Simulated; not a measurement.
# O8Mo2Hg2, PBE with spin-orbit coupling: a self-consistent calculation at fixed positions

Program: an electronic-structure code (development build), plane waves with its own PAW datasets. The cell is strained, with displaced atoms. It was generated, and needn't be a real material.

## Input

Lengths are in Å, energies in eV and positions fractional. Keys for the starting density, mixing and convergence are left out.

```yaml
crystal:
  lattice:
    - [-0.000185, 6.080572, 0.004343]
    - [5.658626, -3.040459, -0.002882]
    - [1.959891, -0.003481, -4.801066]
  atoms:
    - { symbol: O, position: [0.184001, 0.192405, 0.969523] }
    - { symbol: O, position: [0.993919, 0.803563, 0.534892] }
    - { symbol: O, position: [0.805943, 0.797326, 0.032633] }
    - { symbol: O, position: [0.012488, 0.200632, 0.462959] }
    - { symbol: O, position: [0.474941, 0.223359, 0.534517] }
    - { symbol: O, position: [0.24784, 0.78265, 0.961353] }
    - { symbol: O, position: [0.523277, 0.766018, 0.47313] }
    - { symbol: O, position: [0.755841, 0.232132, 0.026568] }
    - { symbol: Mo, position: [0.181708, 0.000469, 0.748076] }
    - { symbol: Mo, position: [0.809276, 0.997547, 0.245664] }
    - { symbol: Hg, position: [0.496695, 0.495455, 0.007931] }
    - { symbol: Hg, position: [0.003451, 0.497789, 0.50187] }
kpoints:
  mp_grid: { grid: [4, 4, 4], shift: [0.0, 0.5, 0.5] }
magnetization:
  noncollinear: true
  spin_orbit: true
scf:
  occupations: { method: fermi_dirac }
hamiltonian:
  pseudopotentials: { kind: paw_fr }
  xc: pbe
total_charge: -1
basis:
  ecutwfc: 420
```

## Result

- Free energy: -42148.6562 eV per cell, -3512.3880 eV per atom (its zero depends on the PAW datasets)
- Energy extrapolated to zero smearing: -42148.6021 eV per cell
- Valence electrons: 117
- k-points at the start of the run: 32
- Spin: spinor wavefunctions, with every site's spin moment under 0.01 μB

Electrons near each atom are the smooth valence density's integral over a sphere (radii in Å: O 0.95, Mo 1.40, Hg 1.40). The spheres may overlap, only waves up to 11 Å⁻¹ are summed, and the values aren't ionic charges.

| Atom | Electrons |
|---|---|
| O 1 | 5.76 |
| O 2 | 5.76 |
| O 3 | 5.77 |
| O 4 | 5.76 |
| O 5 | 5.74 |
| O 6 | 5.79 |
| O 7 | 5.73 |
| O 8 | 5.74 |
| Mo 9 | 14.35 |
| Mo 10 | 14.05 |
| Hg 11 | 18.72 |
| Hg 12 | 18.71 |

Long-wave Fourier components of the smooth valence density, as its integral over the cell times exp(-iG·r), in electrons:

| h k l | d, Å | Re | Im |
|---|---|---|---|
| 1 0 0 | 5.260 | 13.0 | -0.63 |
| 1 -1 0 | 5.258 | 13.2 | 0.24 |
| 0 1 0 | 5.239 | -1.32 | -0.55 |
| 0 0 1 | 4.801 | 0.15 | -0.11 |
| 0 1 1 | 4.483 | 0.28 | 0.56 |
| 1 -1 -1 | 3.940 | 4.51 | 0.42 |
| 1 0 1 | 3.935 | -4.35 | 1.90 |
| 1 0 -1 | 3.254 | -41.4 | -0.28 |
| 1 -1 1 | 3.250 | 41.9 | -1.54 |
| 1 -2 -1 | 3.053 | -40.0 | 0.54 |
| 1 1 1 | 3.052 | 39.6 | 0.14 |
| 2 -1 0 | 3.040 | -31.5 | 0.04 |
| 1 1 0 | 3.029 | 7.68 | -0.21 |
| 1 -2 0 | 3.028 | 7.65 | -0.99 |

This state isn't known to be the ground state.
